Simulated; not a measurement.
# Pt4Hg2Se6, PBE: a self-consistent calculation at fixed positions

Program: an electronic-structure code (development build), plane waves with its own PAW datasets. The cell is strained, with displaced atoms. It was generated, and needn't be a real material.

## Input

Lengths are in Å, energies in eV and positions fractional. Keys for the starting density, mixing and convergence are left out.

```yaml
crystal:
  lattice:
    - [7.229622, 0.012776, -0.008648]
    - [0.012776, 7.216114, -0.025225]
    - [-0.006232, -0.01818, 5.210619]
  atoms:
    - { symbol: Pt, position: [0.952511, 0.989525, 0.004112] }
    - { symbol: Pt, position: [0.514886, 0.006321, 0.001087] }
    - { symbol: Pt, position: [0.002447, 0.505447, 0.96038] }
    - { symbol: Pt, position: [0.516958, 0.497419, 0.962848] }
    - { symbol: Hg, position: [0.333982, 0.671408, 0.361795] }
    - { symbol: Hg, position: [0.637943, 0.362188, 0.658341] }
    - { symbol: Se, position: [0.834165, 0.185331, 0.26469] }
    - { symbol: Se, position: [0.815631, 0.607144, 0.259809] }
    - { symbol: Se, position: [0.347844, 0.180161, 0.198517] }
    - { symbol: Se, position: [0.195168, 0.785429, 0.757285] }
    - { symbol: Se, position: [0.606646, 0.787213, 0.777625] }
    - { symbol: Se, position: [0.181154, 0.362452, 0.761364] }
kpoints:
  mp_grid: { grid: [3, 3, 4], shift: [0.5, 0.5, 0.0] }
magnetization:
  spin_polarized: false
scf:
  occupations: { method: fermi_dirac }
  lower_state_search: "off"
hamiltonian:
  pseudopotentials: { kind: paw }
  xc: pbe
basis:
  ecutwfc: 420
```

## Result

- Free energy: -110520.8841 eV per cell, -9210.0737 eV per atom (its zero depends on the PAW datasets)
- Energy extrapolated to zero smearing: -110520.7744 eV per cell
- Valence electrons: 208
- k-points at the start of the run: 19
- Spin: not polarised

Electrons near each atom are the smooth valence density's integral over a sphere (radii in Å: Pt 1.40, Hg 1.40, Se 1.40). The spheres may overlap, only waves up to 11 Å⁻¹ are summed, and the values aren't ionic charges.

| Atom | Electrons |
|---|---|
| Pt 1 | 17.02 |
| Pt 2 | 17.74 |
| Pt 3 | 17.73 |
| Pt 4 | 17.63 |
| Hg 5 | 18.61 |
| Hg 6 | 19.25 |
| Se 7 | 15.26 |
| Se 8 | 15.18 |
| Se 9 | 15.57 |
| Se 10 | 15.01 |
| Se 11 | 15.62 |
| Se 12 | 15.86 |

Long-wave Fourier components of the smooth valence density, as the integral over the cell of the density times exp(-iG·r), in electrons:

| h k l | d, Å | Re | Im |
|---|---|---|---|
| 1 0 0 | 7.230 | -17.1 | 2.05 |
| 0 1 0 | 7.216 | -22.8 | 2.70 |
| 0 0 1 | 5.210 | 45.4 | 8.45 |
| 1 1 0 | 5.116 | 10.2 | -2.67 |
| 1 -1 0 | 5.098 | -9.67 | 3.26 |
| 0 1 -1 | 4.238 | 22.5 | 9.73 |
| 1 0 -1 | 4.232 | -2.93 | 10.9 |
| 1 0 1 | 4.222 | 13.9 | -3.68 |
| 0 1 1 | 4.210 | 3.34 | -15.5 |
| 1 1 -1 | 3.663 | -21.3 | 4.38 |
| 1 -1 1 | 3.650 | 3.29 | 2.11 |
| 1 1 1 | 3.639 | -26.4 | 7.85 |
| 1 -1 -1 | 3.638 | 14.1 | -0.93 |
| 2 0 0 | 3.615 | 5.83 | 2.16 |

This state isn't known to be the ground state.
